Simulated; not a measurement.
# HoC4, PBE with spin-orbit coupling: a self-consistent calculation at fixed positions

Program: an electronic-structure code (development build), plane waves with its own PAW datasets. The cell is a crystal's, with a point defect. It was generated, and needn't be a real material.

## Input

Lengths are in Å, energies in eV and positions fractional. Keys for the starting density, mixing and convergence are left out.

```yaml
crystal:
  lattice:
    - [-1.823455, 1.802904, 3.092695]
    - [3.548149, 0.026043, -0.073942]
    - [1.875541, 5.564841, -3.154338]
  atoms:
    - { symbol: Ho, position: [0.003163, 0.996411, 0.003459], spin: 4, spin_axis: [-0.45388, 0.44876, 0.76981] }
    - { symbol: C, position: [0.089934, 0.388949, 0.300885] }
    - { symbol: C, position: [0.595795, 0.400137, 0.799067] }
    - { symbol: C, position: [0.40004, 0.603261, 0.197181] }
    - { symbol: C, position: [0.913877, 0.598361, 0.70492] }
kpoints:
  mp_grid: { grid: [5, 6, 3], shift: [0.5, 0.5, 0.5] }
magnetization:
  noncollinear: true
  spin_orbit: true
scf:
  occupations: { method: fermi_dirac, width: 0.012 }
hamiltonian:
  pseudopotentials: { kind: paw_fr }
  xc: pbe
basis:
  ecutwfc: 420
```

## Result

- Free energy: -12329.9213 eV per cell, -2465.9843 eV per atom (its zero depends on the PAW datasets)
- Energy extrapolated to zero smearing: -12329.9208 eV per cell
- Valence electrons: 37
- k-points at the start of the run: 90
- Spin: spinor wavefunctions
- Total spin moment of the cell: about (-3.5, 1.1, -1.1) μB

Electrons near each atom are the smooth valence density's integral over a sphere (radii in Å: Ho 1.40, C 1.06). The spheres may overlap, only waves up to 11 Å⁻¹ are summed, and the values aren't ionic charges. The spin moments are the program's own, under a smooth weight round each atom that overlaps its neighbours', so an atom can show some of a neighbour's spin and they needn't add up to the total.

| Atom | Electrons | Spin moment (x, y, z), μB |
|---|---|---|
| Ho 1 | 18.81 | -3.25, 0.99, -1.06 |
| C 2 | 4.03 | 0.09, -0.04, 0.02 |
| C 3 | 4.18 | -0.10, 0.04, -0.03 |
| C 4 | 4.20 | 0.01, -0.01, 0.00 |
| C 5 | 4.03 | -0.15, 0.07, -0.05 |

Long-wave Fourier components of the smooth valence density, as its integral over the cell times exp(-iG·r), in electrons:

| h k l | d, Å | Re | Im |
|---|---|---|---|
| 0 0 1 | 6.363 | 18.5 | -0.33 |
| 1 0 0 | 3.552 | 14.9 | -0.41 |
| 0 0 2 | 3.181 | 5.93 | -0.55 |
| 1 0 1 | 3.136 | 6.31 | -0.57 |
| 1 -1 -1 | 3.126 | 6.09 | -0.20 |
| 1 -1 0 | 3.099 | 13.4 | -0.43 |
| 0 1 1 | 3.075 | 13.4 | -0.02 |
| 1 0 -1 | 3.069 | 16.2 | 0.01 |
| 0 1 0 | 3.017 | 6.02 | 0.20 |
| 1 -1 -2 | 2.583 | 11.8 | -0.04 |
| 0 1 2 | 2.572 | 19.7 | -0.18 |
| 1 -1 1 | 2.537 | 19.4 | -0.88 |
| 0 1 -1 | 2.474 | 11.4 | 0.75 |
| 1 0 2 | 2.400 | 10.7 | -0.59 |

This state isn't known to be the ground state. An open f shell has many self-consistent states, and a run often ends in a higher one.
